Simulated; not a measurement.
# Pt2TeLi2, r2SCAN: a self-consistent calculation at fixed positions

Program: an electronic-structure code (development build), plane waves with its own PAW datasets. The cell is a known structure type with other elements put in, at an estimated volume. It was generated, and needn't be a real material.

## Input

Lengths are in Å, energies in eV and positions fractional. Keys for the starting density, mixing and convergence are left out.

```yaml
crystal:
  lattice:
    - [0.0, 3.785751, 0.0]
    - [3.785751, 0.0, 0.0]
    - [1.892875, 1.892875, -5.999446]
  atoms:
    - { symbol: Pt, position: [0.344, 0.344, 0.312] }
    - { symbol: Pt, position: [0.656, 0.656, 0.688] }
    - { symbol: Te, position: [0.0, 0.0, 0.0] }
    - { symbol: Li, position: [0.25, 0.75, 0.5] }
    - { symbol: Li, position: [0.75, 0.25, 0.5] }
kpoints:
  mp_grid: { grid: [5, 5, 3], shift: [0.5, 0.5, 0.0] }
magnetization:
  spin_polarized: false
scf:
  occupations: { method: fermi_dirac }
  lower_state_search: "off"
hamiltonian:
  pseudopotentials: { kind: paw }
  xc: r2scan
basis:
  ecutwfc: 500
```

## Result

- Free energy: -32476.0263 eV per cell, -6495.2053 eV per atom (its zero depends on the PAW datasets)
- Energy extrapolated to zero smearing: -32475.9867 eV per cell
- Valence electrons: 58
- k-points at the start of the run: 24
- Spin: not polarised

Electrons near each atom are the smooth valence density's integral over a sphere (radii in Å: Pt 1.40, Te 1.40, Li 1.40). The spheres may overlap, only waves up to 11 Å⁻¹ are summed, and the values aren't ionic charges.

| Atom | Electrons |
|---|---|
| Pt 1 | 16.96 |
| Pt 2 | 16.96 |
| Te 3 | 13.79 |
| Li 4 | 4.41 |
| Li 5 | 4.41 |

Long-wave Fourier components of the smooth valence density, as its integral over the cell times exp(-iG·r), in electrons:

| h k l | d, Å | Re | Im |
|---|---|---|---|
| 0 0 1 | 5.999 | -3.58 | 0.00 |
| 0 1 0 | 3.610 | -3.33 | 0.00 |
| 0 1 1 | 3.610 | -3.32 | 0.00 |
| 1 0 0 | 3.610 | -3.33 | 0.00 |
| 1 0 1 | 3.610 | -3.32 | 0.00 |
| 0 0 2 | 3.000 | -2.31 | 0.00 |
| 0 1 2 | 2.749 | 28.2 | 0.00 |
| 0 1 -1 | 2.749 | 28.2 | 0.00 |
| 1 0 2 | 2.749 | 28.2 | 0.00 |
| 1 0 -1 | 2.749 | 28.2 | 0.00 |
| 1 1 1 | 2.677 | 24.3 | 0.00 |
| 1 -1 0 | 2.677 | 24.3 | 0.00 |
| 1 1 0 | 2.445 | 4.29 | 0.00 |
| 1 1 2 | 2.445 | 4.27 | 0.00 |

This state isn't known to be the ground state.
